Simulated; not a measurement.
# LuBi2S4Cl, a composed functional: a self-consistent calculation at fixed positions

Program: an electronic-structure code (development build), plane waves with its own PAW datasets. The cell is a known structure type with other elements put in, at an estimated volume. It was generated, and needn't be a real material.

## Input

Lengths are in Å, energies in eV and positions fractional. Keys for the starting density, mixing and convergence are left out.

```yaml
crystal:
  lattice:
    - [4.207755, 0.0, 0.0]
    - [0.0, 4.207755, 0.0]
    - [0.0, 0.0, 9.991338]
  atoms:
    - { symbol: Lu, position: [0.0, 0.0, 0.0] }
    - { symbol: Bi, position: [0.5, 0.5, 0.7293] }
    - { symbol: Bi, position: [0.5, 0.5, 0.2707] }
    - { symbol: S, position: [0.5, 0.0, 0.854] }
    - { symbol: S, position: [0.0, 0.5, 0.854] }
    - { symbol: S, position: [0.5, 0.0, 0.146] }
    - { symbol: S, position: [0.0, 0.5, 0.146] }
    - { symbol: Cl, position: [0.0, 0.0, 0.5] }
kpoints:
  mp_grid: { grid: [4, 4, 2], shift: [0.5, 0.5, 0.5] }
magnetization:
  spin_polarized: false
scf:
  occupations: { method: fermi_dirac }
  lower_state_search: "off"
hamiltonian:
  pseudopotentials: { kind: paw }
  xc: { exchange: r2scan, correlation: pbe }
basis:
  ecutwfc: 500
```

## Result

- Free energy: -44271.3030 eV per cell, -5533.9129 eV per atom (its zero depends on the PAW datasets)
- Energy extrapolated to zero smearing: -44271.2824 eV per cell
- Valence electrons: 86
- k-points at the start of the run: 3
- Spin: not polarised

Electrons near each atom are the smooth valence density's integral over a sphere (radii in Å: Lu 1.40, Bi 1.40, S 1.32, Cl 1.28). The spheres may overlap, only waves up to 11 Å⁻¹ are summed, and the values aren't ionic charges.

| Atom | Electrons |
|---|---|
| Lu 1 | 23.30 |
| Bi 2 | 12.93 |
| Bi 3 | 12.93 |
| S 4 | 5.82 |
| S 5 | 5.82 |
| S 6 | 5.82 |
| S 7 | 5.82 |
| Cl 8 | 6.16 |

Long-wave Fourier components of the smooth valence density, as its integral over the cell times exp(-iG·r), in electrons:

| h k l | d, Å | Re | Im |
|---|---|---|---|
| 0 0 1 | 9.991 | 27.2 | 0.00 |
| 0 0 2 | 4.996 | 0.22 | 0.00 |
| 0 1 0 | 4.208 | 4.66 | 0.00 |
| 1 0 0 | 4.208 | 4.66 | 0.00 |
| 0 1 1 | 3.878 | 17.4 | 0.00 |
| 0 1 -1 | 3.878 | 17.4 | 0.00 |
| 1 0 1 | 3.878 | 17.4 | 0.00 |
| 1 0 -1 | 3.878 | 17.4 | 0.00 |
| 0 0 3 | 3.330 | 8.92 | 0.00 |
| 0 1 2 | 3.218 | 38.1 | 0.00 |
| 0 1 -2 | 3.218 | 38.1 | 0.00 |
| 1 0 2 | 3.218 | 38.1 | 0.00 |
| 1 0 -2 | 3.218 | 38.1 | 0.00 |
| 1 1 0 | 2.975 | 25.4 | 0.00 |

This state isn't known to be the ground state.
